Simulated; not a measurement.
# Bi, PBEsol: a self-consistent calculation at fixed positions

Program: an electronic-structure code (development build), plane waves with its own PAW datasets. The cell is a known structure type with other elements put in, at an estimated volume. It was generated, and needn't be a real material.

## Input

Lengths are in Å, energies in eV and positions fractional. Keys for the starting density, mixing and convergence are left out.

```yaml
crystal:
  lattice:
    - [-2.033845, 2.033845, 2.033845]
    - [2.033845, -2.033845, 2.033845]
    - [2.033845, 2.033845, -2.033845]
  atoms:
    - { symbol: Bi, position: [0.0, 0.0, 0.0] }
kpoints:
  mp_grid: { grid: [6, 6, 6], shift: [0.5, 0.5, 0.5] }
magnetization:
  spin_polarized: false
scf:
  occupations: { method: fermi_dirac }
  lower_state_search: "off"
hamiltonian:
  pseudopotentials: { kind: paw }
  xc: pbesol
basis:
  ecutwfc: 420
```

## Result

- Free energy: -12241.8535 eV per cell, -12241.8535 eV per atom (its zero depends on the PAW datasets)
- Energy extrapolated to zero smearing: -12241.8447 eV per cell
- Valence electrons: 15
- k-points at the start of the run: 14
- Spin: not polarised

Electrons near each atom are the smooth valence density's integral over a sphere (radii in Å: Bi 1.40). The spheres may overlap, only waves up to 11 Å⁻¹ are summed, and the values aren't ionic charges.

| Atom | Electrons |
|---|---|
| Bi 1 | 12.69 |

Long-wave Fourier components of the smooth valence density, as its integral over the cell times exp(-iG·r), in electrons:

| h k l | d, Å | Re | Im |
|---|---|---|---|
| 0 0 1 | 2.876 | 7.48 | 0.00 |
| 0 1 0 | 2.876 | 7.48 | 0.00 |
| 0 1 -1 | 2.876 | 7.48 | 0.00 |
| 1 0 0 | 2.876 | 7.48 | 0.00 |
| 1 0 -1 | 2.876 | 7.48 | 0.00 |
| 1 -1 0 | 2.876 | 7.48 | 0.00 |
| 1 1 -1 | 2.034 | 4.51 | 0.00 |
| 1 -1 1 | 2.034 | 4.51 | 0.00 |
| 1 -1 -1 | 2.034 | 4.51 | 0.00 |
| 0 1 1 | 1.661 | 2.94 | 0.00 |
| 0 1 -2 | 1.661 | 2.94 | 0.00 |
| 0 2 -1 | 1.661 | 2.94 | 0.00 |
| 1 0 1 | 1.661 | 2.94 | 0.00 |
| 1 0 -2 | 1.661 | 2.94 | 0.00 |

This state isn't known to be the ground state.
